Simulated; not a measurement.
# Ba2Cr2S3, a composed functional: a self-consistent calculation at fixed positions

Program: an electronic-structure code (development build), plane waves with its own PAW datasets. The cell is a crystal's, with a point defect. It was generated, and needn't be a real material.

## Input

Lengths are in Å, energies in eV and positions fractional. Keys for the starting density, mixing and convergence are left out.

```yaml
crystal:
  lattice:
    - [4.25106, 0.000625, -0.002467]
    - [0.000703, 4.793179, -0.001905]
    - [-0.005468, -0.003753, 9.406103]
  atoms:
    - { symbol: Ba, position: [0.234657, 0.740663, 0.317089] }
    - { symbol: Ba, position: [0.73305, 0.218285, 0.669317] }
    - { symbol: Cr, position: [0.760871, 0.252103, 0.088368] }
    - { symbol: Cr, position: [0.247991, 0.735903, 0.871302] }
    - { symbol: S, position: [0.800264, 0.780053, 0.061063] }
    - { symbol: S, position: [0.716539, 0.252414, 0.345636] }
    - { symbol: S, position: [0.259974, 0.689572, 0.672535] }
kpoints:
  mp_grid: { grid: [4, 4, 2], shift: [0.5, 0.0, 0.5] }
magnetization:
  spin_polarized: false
scf:
  occupations: { method: fermi_dirac, width: 0.0136 }
  lower_state_search: "off"
hamiltonian:
  pseudopotentials: { kind: paw }
  xc:
    exchange: { pbe: { weight: 1.0, kappa: 0.527, mu: 0.1321 } }
    correlation: pbe
basis:
  ecutwfc: 420
```

## Result

- Free energy: -21057.2346 eV per cell, -3008.1764 eV per atom (its zero depends on the PAW datasets)
- Energy extrapolated to zero smearing: -21057.2291 eV per cell
- Valence electrons: 66
- k-points at the start of the run: 16
- Spin: not polarised

Electrons near each atom are the smooth valence density's integral over a sphere (radii in Å: Ba 1.40, Cr 1.40, S 1.32). The spheres may overlap, only waves up to 11 Å⁻¹ are summed, and the values aren't ionic charges.

| Atom | Electrons |
|---|---|
| Ba 1 | 7.37 |
| Ba 2 | 7.37 |
| Cr 3 | 13.03 |
| Cr 4 | 13.52 |
| S 5 | 5.32 |
| S 6 | 5.30 |
| S 7 | 5.79 |

Long-wave Fourier components of the smooth valence density, as its integral over the cell times exp(-iG·r), in electrons:

| h k l | d, Å | Re | Im |
|---|---|---|---|
| 0 0 1 | 9.406 | 12.1 | 0.51 |
| 0 1 0 | 4.793 | -1.23 | 3.93 |
| 0 0 2 | 4.703 | -3.73 | -1.77 |
| 0 1 -1 | 4.272 | 9.66 | 3.71 |
| 0 1 1 | 4.269 | -9.16 | 1.79 |
| 1 0 0 | 4.251 | 0.99 | 3.62 |
| 1 0 -1 | 3.876 | -9.73 | 5.30 |
| 1 0 1 | 3.872 | 14.5 | 2.90 |
| 0 1 -2 | 3.358 | 18.7 | -2.79 |
| 0 1 2 | 3.356 | -17.1 | -5.12 |
| 1 1 0 | 3.181 | 29.6 | 4.83 |
| 1 -1 0 | 3.180 | -29.3 | 1.71 |
| 1 0 -2 | 3.155 | -19.9 | 8.66 |
| 1 0 2 | 3.152 | 22.3 | 6.87 |

This state isn't known to be the ground state.
